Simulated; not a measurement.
# La2O2I2, PBE: a self-consistent calculation at fixed positions

Program: an electronic-structure code (development build), plane waves with its own PAW datasets. The cell is strained, with displaced atoms. It was generated, and needn't be a real material.

## Input

Lengths are in Å, energies in eV and positions fractional. Keys for the starting density, mixing and convergence are left out.

```yaml
crystal:
  lattice:
    - [4.177659, 0.038506, -0.048783]
    - [0.038506, 4.142861, 0.020629]
    - [-0.107432, 0.045431, 9.267897]
  atoms:
    - { symbol: La, position: [0.017093, 0.47726, 0.141588] }
    - { symbol: La, position: [0.521435, 0.012314, 0.865324] }
    - { symbol: O, position: [0.013282, 0.035187, 0.000592] }
    - { symbol: O, position: [0.553858, 0.514623, 0.9849] }
    - { symbol: I, position: [0.967375, 0.52878, 0.669024] }
    - { symbol: I, position: [0.553719, 0.019851, 0.333902] }
kpoints:
  mp_grid: { grid: [4, 4, 2], shift: [0.0, 0.5, 0.5] }
magnetization:
  spin_polarized: false
scf:
  occupations: { method: fermi_dirac }
  lower_state_search: "off"
hamiltonian:
  pseudopotentials: { kind: paw }
  xc: pbe
basis:
  ecutwfc: 420
```

## Result

- Free energy: -28672.2284 eV per cell, -4778.7047 eV per atom (its zero depends on the PAW datasets)
- Energy extrapolated to zero smearing: -28672.2284 eV per cell
- Valence electrons: 68
- k-points at the start of the run: 16
- Spin: not polarised

Electrons near each atom are the smooth valence density's integral over a sphere (radii in Å: La 1.40, O 0.95, I 1.40). The spheres may overlap, only waves up to 11 Å⁻¹ are summed, and the values aren't ionic charges.

| Atom | Electrons |
|---|---|
| La 1 | 8.21 |
| La 2 | 8.25 |
| O 3 | 5.67 |
| O 4 | 5.67 |
| I 5 | 15.16 |
| I 6 | 15.15 |

Long-wave Fourier components of the smooth valence density, as the integral over the cell of the density times exp(-iG·r), in electrons:

| h k l | d, Å | Re | Im |
|---|---|---|---|
| 0 0 1 | 9.266 | 8.39 | 0.46 |
| 0 0 2 | 4.633 | -4.99 | 1.32 |
| 1 0 0 | 4.176 | 0.76 | 8.35 |
| 0 1 0 | 4.142 | 0.04 | -1.33 |
| 1 0 -1 | 3.841 | -0.04 | -13.2 |
| 0 1 1 | 3.796 | -3.66 | -14.6 |
| 1 0 1 | 3.774 | 0.19 | 9.50 |
| 0 1 -1 | 3.767 | 3.46 | 11.1 |
| 1 0 -2 | 3.139 | 2.00 | 25.1 |
| 0 1 2 | 3.104 | 2.98 | 24.4 |
| 0 0 3 | 3.088 | 22.5 | 1.18 |
| 0 1 -2 | 3.072 | -1.75 | -25.7 |
| 1 0 2 | 3.067 | -3.00 | -27.8 |
| 1 1 0 | 2.969 | -18.3 | 1.66 |

This state isn't known to be the ground state.
